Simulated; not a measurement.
# Fe6Pb4Si6, r2SCAN: a self-consistent calculation at fixed positions

Program: an electronic-structure code (development build), plane waves with its own PAW datasets. The cell is a known structure type with other elements put in, at an estimated volume. It was generated, and needn't be a real material.

## Input

Lengths are in Å, energies in eV and positions fractional. Keys for the starting density, mixing and convergence are left out.

```yaml
crystal:
  lattice:
    - [5.111997, 0.0, 0.0]
    - [-1.354879, 6.819546, 0.0]
    - [-2.26114, -2.106555, 7.640617]
  atoms:
    - { symbol: Fe, position: [0.0379, 0.29782, 0.41027] }
    - { symbol: Fe, position: [0.9621, 0.70218, 0.58973] }
    - { symbol: Fe, position: [0.13449, 0.31956, 0.05623] }
    - { symbol: Fe, position: [0.86551, 0.68044, 0.94377] }
    - { symbol: Fe, position: [0.36147, 0.02378, 0.22702] }
    - { symbol: Fe, position: [0.63853, 0.97622, 0.77298] }
    - { symbol: Pb, position: [0.0633, 0.6522, 0.2757] }
    - { symbol: Pb, position: [0.9367, 0.3478, 0.7243] }
    - { symbol: Pb, position: [0.4058, 0.6734, 0.0383] }
    - { symbol: Pb, position: [0.5942, 0.3266, 0.9617] }
    - { symbol: Si, position: [0.2808, 0.0509, 0.5372] }
    - { symbol: Si, position: [0.7192, 0.9491, 0.4628] }
    - { symbol: Si, position: [0.5428, 0.4147, 0.3476] }
    - { symbol: Si, position: [0.4572, 0.5853, 0.6524] }
    - { symbol: Si, position: [0.8222, 0.0191, 0.1174] }
    - { symbol: Si, position: [0.1778, 0.9809, 0.8826] }
kpoints:
  mp_grid: { grid: [4, 3, 3], shift: [0.5, 0.5, 0.5] }
magnetization:
  spin_polarized: false
scf:
  occupations: { method: fermi_dirac }
  lower_state_search: "off"
hamiltonian:
  pseudopotentials: { kind: paw }
  xc: r2scan
basis:
  ecutwfc: 500
```

## Result

- Free energy: -78421.7189 eV per cell, -4901.3574 eV per atom (its zero depends on the PAW datasets)
- Energy extrapolated to zero smearing: -78421.4461 eV per cell
- Valence electrons: 176
- k-points at the start of the run: 18
- Spin: not polarised

Electrons near each atom are the smooth valence density's integral over a sphere (radii in Å: Fe 1.40, Pb 1.40, Si 1.40). The spheres may overlap, only waves up to 11 Å⁻¹ are summed, and the values aren't ionic charges.

| Atom | Electrons |
|---|---|
| Fe 1 | 15.54 |
| Fe 2 | 15.54 |
| Fe 3 | 15.86 |
| Fe 4 | 15.86 |
| Fe 5 | 15.66 |
| Fe 6 | 15.66 |
| Pb 7 | 12.18 |
| Pb 8 | 12.18 |
| Pb 9 | 12.34 |
| Pb 10 | 12.34 |
| Si 11 | 3.18 |
| Si 12 | 3.18 |
| Si 13 | 3.12 |
| Si 14 | 3.12 |
| Si 15 | 3.27 |
| Si 16 | 3.27 |

Long-wave Fourier components of the smooth valence density, as its integral over the cell times exp(-iG·r), in electrons:

| h k l | d, Å | Re | Im |
|---|---|---|---|
| 0 0 1 | 7.641 | 22.1 | 0.00 |
| 0 1 0 | 6.574 | -10.3 | 0.00 |
| 0 1 -1 | 5.804 | 0.56 | 0.00 |
| 1 0 -1 | 4.786 | 14.5 | 0.00 |
| 1 0 0 | 4.741 | 26.0 | 0.00 |
| 1 -1 0 | 4.442 | -19.6 | 0.00 |
| 0 1 1 | 4.435 | -13.7 | 0.00 |
| 1 -1 -1 | 4.068 | 13.0 | 0.00 |
| 0 0 2 | 3.820 | 7.23 | 0.00 |
| 0 1 -2 | 3.767 | -38.6 | 0.00 |
| 1 1 -1 | 3.697 | 14.6 | 0.00 |
| 1 -1 1 | 3.647 | 4.48 | 0.00 |
| 1 0 -2 | 3.602 | 25.1 | 0.00 |
| 1 0 1 | 3.545 | -55.0 | 0.00 |

This state isn't known to be the ground state.
